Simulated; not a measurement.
# CsIO3, PBE: a self-consistent calculation at fixed positions

Program: an electronic-structure code (development build), plane waves with its own PAW datasets. The cell matches entry 4002889 of the Crystallography Open Database, at 0.980 times its volume per atom.

## Input

Lengths are in Å, energies in eV and positions fractional. Keys for the starting density, mixing and convergence are left out.

```yaml
crystal:
  lattice:
    - [3.280393, 1.893937, 2.677584]
    - [-3.280393, 1.893937, 2.677584]
    - [0.0, -3.787875, 2.677584]
  atoms:
    - { symbol: Cs, position: [0.3119, 0.3119, 0.3119] }
    - { symbol: I, position: [0.8033, 0.8033, 0.8033] }
    - { symbol: O, position: [0.8117, 0.3986, 0.8117] }
    - { symbol: O, position: [0.8117, 0.8117, 0.3986] }
    - { symbol: O, position: [0.3986, 0.8117, 0.8117] }
kpoints:
  mp_grid: { grid: [4, 4, 4], shift: [0.5, 0.5, 0.5] }
magnetization:
  spin_polarized: false
scf:
  occupations: { method: cold, width: 0.1484 }
  lower_state_search: "off"
hamiltonian:
  pseudopotentials: { kind: paw }
  xc: pbe
basis:
  ecutwfc: 420
```

## Result

- Free energy: -14882.8746 eV per cell, -2976.5749 eV per atom (its zero depends on the PAW datasets)
- Energy extrapolated to zero smearing: -14882.8746 eV per cell
- Valence electrons: 44
- k-points at the start of the run: 10
- Spin: not polarised

Electrons near each atom are the smooth valence density's integral over a sphere (radii in Å: Cs 1.40, I 1.40, O 0.95). The spheres may overlap, only waves up to 11 Å⁻¹ are summed, and the values aren't ionic charges.

| Atom | Electrons |
|---|---|
| Cs 1 | 6.72 |
| I 2 | 15.63 |
| O 3 | 5.65 |
| O 4 | 5.65 |
| O 5 | 5.65 |

Long-wave Fourier components of the smooth valence density, as the integral over the cell of the density times exp(-iG·r), in electrons:

| h k l | d, Å | Re | Im |
|---|---|---|---|
| 0 1 0 | 4.639 | 1.89 | 13.9 |
| 1 0 0 | 4.639 | 1.89 | 13.9 |
| 0 0 1 | 4.639 | 1.89 | 13.9 |
| 1 0 -1 | 3.280 | 10.7 | 0.00 |
| 1 -1 0 | 3.280 | 10.7 | 0.00 |
| 0 1 -1 | 3.280 | 10.7 | 0.00 |
| 0 1 1 | 3.280 | -11.8 | 3.11 |
| 1 0 1 | 3.280 | -11.8 | 3.11 |
| 1 1 0 | 3.280 | -11.8 | 3.11 |
| 1 1 -1 | 2.678 | -3.89 | -2.61 |
| 1 -1 -1 | 2.678 | -3.89 | 2.61 |
| 1 -1 1 | 2.678 | -3.89 | -2.61 |
| 1 1 1 | 2.678 | 6.82 | -5.61 |
| 0 2 0 | 2.319 | -11.0 | 14.4 |

This state isn't known to be the ground state.
